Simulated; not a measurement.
# Ta4O10, a composed functional: a self-consistent calculation at fixed positions

Program: an electronic-structure code (development build), plane waves with its own PAW datasets. The cell is strained, with displaced atoms. It was generated, and needn't be a real material.

## Input

Lengths are in Å, energies in eV and positions fractional. Keys for the starting density, mixing and convergence are left out.

```yaml
crystal:
  lattice:
    - [6.35866437, 2.35065935, 0.07814729]
    - [6.46068828, -2.6194041, 0.08744146]
    - [1.29619382, -0.01836966, -5.304549]
  atoms:
    - { symbol: Ta, position: [0.38319646, 0.89022646, 0.73726147] }
    - { symbol: Ta, position: [0.11378001, 0.60736611, 0.757364] }
    - { symbol: Ta, position: [0.61539581, 0.10520867, 0.2578559] }
    - { symbol: Ta, position: [0.89285504, 0.38476329, 0.23773681] }
    - { symbol: O, position: [0.10567235, 0.89385206, 0.75303064] }
    - { symbol: O, position: [0.89362786, 0.11034164, 0.25102818] }
    - { symbol: O, position: [0.44175696, 0.33071152, 0.0052812] }
    - { symbol: O, position: [0.65873065, 0.55996827, 0.48862601] }
    - { symbol: O, position: [0.55868155, 0.66339635, 0.99312073] }
    - { symbol: O, position: [0.33150744, 0.44587148, 0.52035848] }
    - { symbol: O, position: [0.73596087, 0.86153797, 0.64220096] }
    - { symbol: O, position: [0.13805952, 0.26933646, 0.8513841] }
    - { symbol: O, position: [0.2715533, 0.13998776, 0.34944514] }
    - { symbol: O, position: [0.86116506, 0.73748417, 0.13759227] }
kpoints:
  mp_grid: { grid: [4, 4, 4], shift: [0.0, 0.5, 0.5] }
magnetization:
  spin_polarized: false
scf:
  occupations: { method: fermi_dirac }
  lower_state_search: "off"
hamiltonian:
  pseudopotentials: { kind: paw }
  xc: { exchange: r2scan, correlation: pbe }
basis:
  ecutwfc: 500
```

## Result

- Free energy: -45469.5793 eV per cell, -3247.8271 eV per atom (its zero depends on the PAW datasets)
- Energy extrapolated to zero smearing: -45469.5793 eV per cell
- Valence electrons: 112
- k-points at the start of the run: 32
- Spin: not polarised

Electrons near each atom are the smooth valence density's integral over a sphere (radii in Å: Ta 1.40, O 0.95). The spheres may overlap, only waves up to 11 Å⁻¹ are summed, and the values aren't ionic charges.

| Atom | Electrons |
|---|---|
| Ta 1 | 12.28 |
| Ta 2 | 12.83 |
| Ta 3 | 12.32 |
| Ta 4 | 12.36 |
| O 5 | 5.89 |
| O 6 | 5.88 |
| O 7 | 6.01 |
| O 8 | 5.99 |
| O 9 | 5.98 |
| O 10 | 6.15 |
| O 11 | 5.86 |
| O 12 | 5.82 |
| O 13 | 5.87 |
| O 14 | 5.83 |

Long-wave Fourier components of the smooth valence density, as its integral over the cell times exp(-iG·r), in electrons:

| h k l | d, Å | Re | Im |
|---|---|---|---|
| 1 1 0 | 6.242 | -10.8 | 0.31 |
| 0 0 1 | 5.321 | 0.30 | 0.47 |
| 0 1 0 | 4.682 | -0.95 | -0.13 |
| 1 1 1 | 4.591 | -1.04 | 0.35 |
| 1 0 0 | 4.551 | -0.90 | -0.41 |
| 0 1 1 | 3.666 | -25.7 | -1.29 |
| 1 1 -1 | 3.663 | 0.43 | -0.22 |
| 1 0 1 | 3.613 | 26.8 | 0.43 |
| 0 1 -1 | 3.381 | 21.2 | 0.49 |
| 1 0 -1 | 3.322 | -21.5 | 0.21 |
| 1 2 0 | 3.256 | 2.40 | 0.58 |
| 2 1 0 | 3.127 | 2.49 | 0.37 |
| 2 2 0 | 3.121 | -26.3 | -1.69 |
| 1 2 1 | 3.021 | 20.3 | 1.51 |

This state isn't known to be the ground state.
